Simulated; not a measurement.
# Ba2CaOsO6, PBE: a self-consistent calculation at fixed positions

Program: an electronic-structure code (development build), plane waves with its own PAW datasets. The cell is strained, with displaced atoms. It was generated, and needn't be a real material.

## Input

Lengths are in Å, energies in eV and positions fractional. Keys for the starting density, mixing and convergence are left out.

```yaml
crystal:
  lattice:
    - [0.004255, 4.045065, 4.056764]
    - [4.020376, 0.033172, 4.027847]
    - [4.047317, 4.043088, 0.006231]
  atoms:
    - { symbol: Ba, position: [0.279171, 0.236603, 0.208063] }
    - { symbol: Ba, position: [0.688443, 0.829538, 0.751222] }
    - { symbol: Ca, position: [0.474308, 0.487932, 0.518368] }
    - { symbol: Os, position: [0.017443, 0.980059, 0.997981] }
    - { symbol: O, position: [0.810725, 0.19451, 0.221425] }
    - { symbol: O, position: [0.288889, 0.765492, 0.238946] }
    - { symbol: O, position: [0.238418, 0.74104, 0.793191] }
    - { symbol: O, position: [0.78741, 0.246016, 0.737128] }
    - { symbol: O, position: [0.258583, 0.171143, 0.789946] }
    - { symbol: O, position: [0.772429, 0.718131, 0.293831] }
kpoints:
  mp_grid: { grid: [4, 4, 4], shift: [0.0, 0.5, 0.5] }
magnetization:
  spin_polarized: false
scf:
  occupations: { method: fermi_dirac }
  lower_state_search: "off"
hamiltonian:
  pseudopotentials: { kind: paw }
  xc: pbe
basis:
  ecutwfc: 420
```

## Result

- Free energy: -28508.7859 eV per cell, -2850.8786 eV per atom (its zero depends on the PAW datasets)
- Energy extrapolated to zero smearing: -28508.6840 eV per cell
- Valence electrons: 82
- k-points at the start of the run: 32
- Spin: not polarised

Electrons near each atom are the smooth valence density's integral over a sphere (radii in Å: Ba 1.40, Ca 1.40, Os 1.40, O 0.95). The spheres may overlap, only waves up to 11 Å⁻¹ are summed, and the values aren't ionic charges.

| Atom | Electrons |
|---|---|
| Ba 1 | 7.46 |
| Ba 2 | 7.59 |
| Ca 3 | 9.41 |
| Os 4 | 16.46 |
| O 5 | 5.83 |
| O 6 | 5.77 |
| O 7 | 5.84 |
| O 8 | 5.69 |
| O 9 | 5.96 |
| O 10 | 5.66 |

Long-wave Fourier components of the smooth valence density, as its integral over the cell times exp(-iG·r), in electrons:

| h k l | d, Å | Re | Im |
|---|---|---|---|
| 1 1 1 | 4.673 | 5.77 | -0.45 |
| 1 0 0 | 4.667 | 3.90 | -3.18 |
| 0 0 1 | 4.664 | 8.39 | 1.09 |
| 0 1 0 | 4.622 | 11.5 | 1.18 |
| 1 1 0 | 4.039 | 17.8 | -1.90 |
| 0 1 1 | 4.032 | 19.7 | 1.81 |
| 1 0 1 | 4.027 | 17.3 | -7.18 |
| 2 1 1 | 2.864 | 12.1 | 5.00 |
| 1 0 -1 | 2.861 | 11.3 | -2.98 |
| 1 1 2 | 2.860 | 11.3 | 0.43 |
| 1 2 1 | 2.845 | 11.7 | -5.11 |
| 0 1 -1 | 2.840 | 12.1 | -1.91 |
| 1 -1 0 | 2.838 | 10.2 | 0.98 |
| 2 1 0 | 2.442 | 3.82 | -2.76 |

This state isn't known to be the ground state.
